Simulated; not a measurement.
# B2, r2SCAN: a self-consistent calculation at fixed positions

Program: an electronic-structure code (development build), plane waves with its own PAW datasets. The system is an isolated atom, molecule or cluster in a periodic box.

## Input

Lengths are in Å, energies in eV and positions fractional. Keys for the starting density, mixing and convergence are left out.

```yaml
crystal:
  lattice:
    - [9.591149, 0.0, 0.0]
    - [0.0, 10.833844, 0.0]
    - [0.0, 0.0, 9.557968]
  atoms:
    - { symbol: B, position: [0.53958369, 0.406737525, 0.475437878], spin: 1.0 }
    - { symbol: B, position: [0.46041631, 0.593262475, 0.524562122], spin: -1.0 }
kpoints:
  mp_grid: { grid: [1, 1, 1], shift: [0.0, 0.0, 0.0] }
magnetization:
  spin_polarized: true
scf:
  occupations: { method: fermi_dirac, width: 0.0266 }
hamiltonian:
  pseudopotentials: { kind: paw }
  xc: r2scan
basis:
  ecutwfc: 500
```

## Result

- Free energy: -302.8181 eV per cell, -151.4091 eV per atom (its zero depends on the PAW datasets)
- Energy extrapolated to zero smearing: -302.8181 eV per cell
- Valence electrons: 6
- k-points at the start of the run: 1
- Spin: collinear
- Total spin moment of the cell: about 2.0 μB

Electrons near each atom are the smooth valence density's integral over a sphere (radii in Å: B 1.15). The spheres may overlap, only waves up to 11 Å⁻¹ are summed, and the values aren't ionic charges. The spin moments are the program's own, from other spheres that don't overlap.

| Atom | Electrons | Spin moment, μB |
|---|---|---|
| B 1 | 1.96 | 0.48 |
| B 2 | 1.96 | 0.48 |

Long-wave Fourier components of the smooth valence density, as its integral over the cell times exp(-iG·r), in electrons:

| h k l | d, Å | Re | Im |
|---|---|---|---|
| 0 1 0 | 10.834 | -4.56 | 0.00 |
| 1 0 0 | 9.591 | -5.29 | 0.00 |
| 0 0 1 | 9.558 | -5.38 | 0.00 |
| 1 1 0 | 7.181 | 4.76 | 0.00 |
| 1 -1 0 | 7.181 | 3.30 | 0.00 |
| 0 1 1 | 7.167 | 3.67 | 0.00 |
| 0 1 -1 | 7.167 | 4.52 | 0.00 |
| 1 0 1 | 6.770 | 5.07 | 0.00 |
| 1 0 -1 | 6.770 | 4.44 | 0.00 |
| 1 1 1 | 5.741 | -4.15 | 0.00 |
| 1 1 -1 | 5.741 | -4.40 | 0.00 |
| 1 -1 1 | 5.741 | -3.59 | 0.00 |
| 1 -1 -1 | 5.741 | -2.38 | 0.00 |
| 0 2 0 | 5.417 | 1.59 | 0.00 |

This state isn't known to be the ground state.
